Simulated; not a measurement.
# PtNi, RPBE: a self-consistent calculation at fixed positions

Program: an electronic-structure code (development build), plane waves with its own PAW datasets. The cell is a known structure type with other elements put in, then strained and with its atoms displaced. It was generated, and needn't be a real material.

## Input

Lengths are in Å, energies in eV and positions fractional. Keys for the starting density, mixing and convergence are left out.

```yaml
crystal:
  lattice:
    - [3.02562, -0.004254, -0.076724]
    - [-0.004254, 3.029297, 0.00965]
    - [-0.076724, 0.00965, 3.001093]
  atoms:
    - { symbol: Pt, position: [0.517255, 0.43877, 0.513982] }
    - { symbol: Ni, position: [0.981785, 0.050004, 0.072754], spin: 2.0 }
kpoints:
  mp_grid: { grid: [6, 6, 6], shift: [0.0, 0.5, 0.0] }
magnetization:
  spin_polarized: true
scf:
  occupations: { method: fermi_dirac }
hamiltonian:
  pseudopotentials: { kind: paw }
  xc: rpbe
basis:
  ecutwfc: 420
```

## Result

- Free energy: -18381.0681 eV per cell, -9190.5341 eV per atom (its zero depends on the PAW datasets)
- Energy extrapolated to zero smearing: -18381.0179 eV per cell
- Valence electrons: 36
- k-points at the start of the run: 108
- Spin: collinear
- Total spin moment of the cell: about 0.7 μB

Electrons near each atom are the smooth valence density's integral over a sphere (radii in Å: Pt 1.40, Ni 1.38). The spheres may overlap, only waves up to 11 Å⁻¹ are summed, and the values aren't ionic charges. The spin moments are the program's own, from other spheres that don't overlap.

| Atom | Electrons | Spin moment, μB |
|---|---|---|
| Pt 1 | 17.11 | 0.20 |
| Ni 2 | 17.96 | 0.53 |

Long-wave Fourier components of the smooth valence density, as its integral over the cell times exp(-iG·r), in electrons:

| h k l | d, Å | Re | Im |
|---|---|---|---|
| 0 1 0 | 3.029 | 2.85 | -8.36 |
| 1 0 0 | 3.023 | 2.69 | 2.75 |
| 0 0 1 | 2.998 | 1.39 | -5.07 |
| 1 0 -1 | 2.185 | 16.8 | 5.92 |
| 1 -1 0 | 2.142 | 16.3 | 1.22 |
| 0 1 1 | 2.138 | 14.7 | -5.61 |
| 1 1 0 | 2.137 | 17.6 | -0.26 |
| 0 1 -1 | 2.124 | 17.1 | 4.76 |
| 1 0 1 | 2.076 | 16.8 | -4.95 |
| 1 -1 -1 | 1.778 | 1.30 | 9.29 |
| 1 1 -1 | 1.767 | 4.38 | 0.59 |
| 1 1 1 | 1.715 | 2.60 | -6.42 |
| 1 -1 1 | 1.711 | 5.16 | 2.29 |
| 0 2 0 | 1.515 | 8.84 | -2.27 |

This state isn't known to be the ground state.
